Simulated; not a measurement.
# FeSnCu2S4, a composed functional +U: a self-consistent calculation at fixed positions

Program: an electronic-structure code (development build), plane waves with its own PAW datasets. The cell is a slab in vacuum. It was generated, and needn't be a real material.

## Input

Lengths are in Å, energies in eV and positions fractional. Keys for the starting density, mixing and convergence are left out.

```yaml
crystal:
  lattice:
    - [5.559247, 0.0, 0.0]
    - [2.78163, 6.141731, 0.0]
    - [0.0, 0.0, 21.17529339]
  atoms:
    - { symbol: Fe, position: [0.862644, 0.171807, 0.50314905], spin: 4.0 }
    - { symbol: Sn, position: [0.322437, 0.371117, 0.5985888] }
    - { symbol: Cu, position: [0.502614, 0.79257, 0.53975023], spin: 1.0 }
    - { symbol: Cu, position: [0.252572, 0.528664, 0.43333782], spin: 1.0 }
    - { symbol: S, position: [0.235007, 0.106371, 0.57809795] }
    - { symbol: S, position: [0.094712, 0.279429, 0.4014112] }
    - { symbol: S, position: [0.834168, 0.884707, 0.46088261] }
    - { symbol: S, position: [0.542057, 0.48394, 0.51574392] }
kpoints:
  mp_grid: { grid: [4, 3, 1], shift: [0.0, 0.5, 0.0] }
magnetization:
  spin_polarized: true
scf:
  occupations: { method: fermi_dirac }
hamiltonian:
  pseudopotentials: { kind: paw }
  xc:
    exchange: { pbe: { weight: 1.0, kappa: 0.789, mu: 0.2251 } }
    correlation: { pbe: { weight: 1.0, beta: 0.0461 } }
  hubbard:
    projectors: all-electron-ortho-atomic
    sites:
      - { species: Cu, l: d, u_eff: 3.15 }
      - { species: Fe, l: d, u_eff: 6.65 }
efield:
  axis: 3
  dipole_correction: true
basis:
  ecutwfc: 420
```

## Result

- Free energy: -27406.8343 eV per cell, -3425.8543 eV per atom (its zero depends on the PAW datasets)
- Energy extrapolated to zero smearing: -27406.7555 eV per cell
- Valence electrons: 92
- k-points at the start of the run: 7
- Spin: collinear
- Total spin moment of the cell: about 2.1 μB

Electrons near each atom are the smooth valence density's integral over a sphere (radii in Å: Fe 1.40, Sn 1.40, Cu 1.40, S 1.32). The spheres may overlap, only waves up to 11 Å⁻¹ are summed, and the values aren't ionic charges. The spin moments are the program's own, from other spheres that don't overlap.

| Atom | Electrons | Spin moment, μB |
|---|---|---|
| Fe 1 | 15.42 | 3.26 |
| Sn 2 | 12.52 | 0.00 |
| Cu 3 | 18.70 | -0.04 |
| Cu 4 | 18.33 | -0.15 |
| S 5 | 5.71 | -0.02 |
| S 6 | 4.99 | -0.58 |
| S 7 | 5.21 | -0.21 |
| S 8 | 5.75 | -0.04 |

Long-wave Fourier components of the smooth valence density, as the integral over the cell of the density times exp(-iG·r), in electrons:

| h k l | d, Å | Re | Im |
|---|---|---|---|
| 0 0 1 | 21.175 | -84.2 | 3.75 |
| 0 0 2 | 10.588 | 63.7 | -5.94 |
| 0 0 3 | 7.058 | -37.7 | 6.03 |
| 0 1 0 | 6.142 | -12.2 | -6.26 |
| 0 1 1 | 5.899 | 11.3 | 8.61 |
| 0 1 -1 | 5.899 | 7.91 | -0.31 |
| 0 1 2 | 5.313 | -5.07 | -7.97 |
| 0 1 -2 | 5.313 | -0.78 | 9.69 |
| 0 0 4 | 5.294 | 14.0 | -4.71 |
| 1 1 0 | 5.065 | 6.06 | 4.53 |
| 1 0 0 | 5.064 | -11.1 | -18.3 |
| 1 1 1 | 4.926 | -1.52 | -5.63 |
| 1 1 -1 | 4.926 | -13.5 | 0.54 |
| 1 0 1 | 4.925 | 10.6 | 4.29 |

This state isn't known to be the ground state.
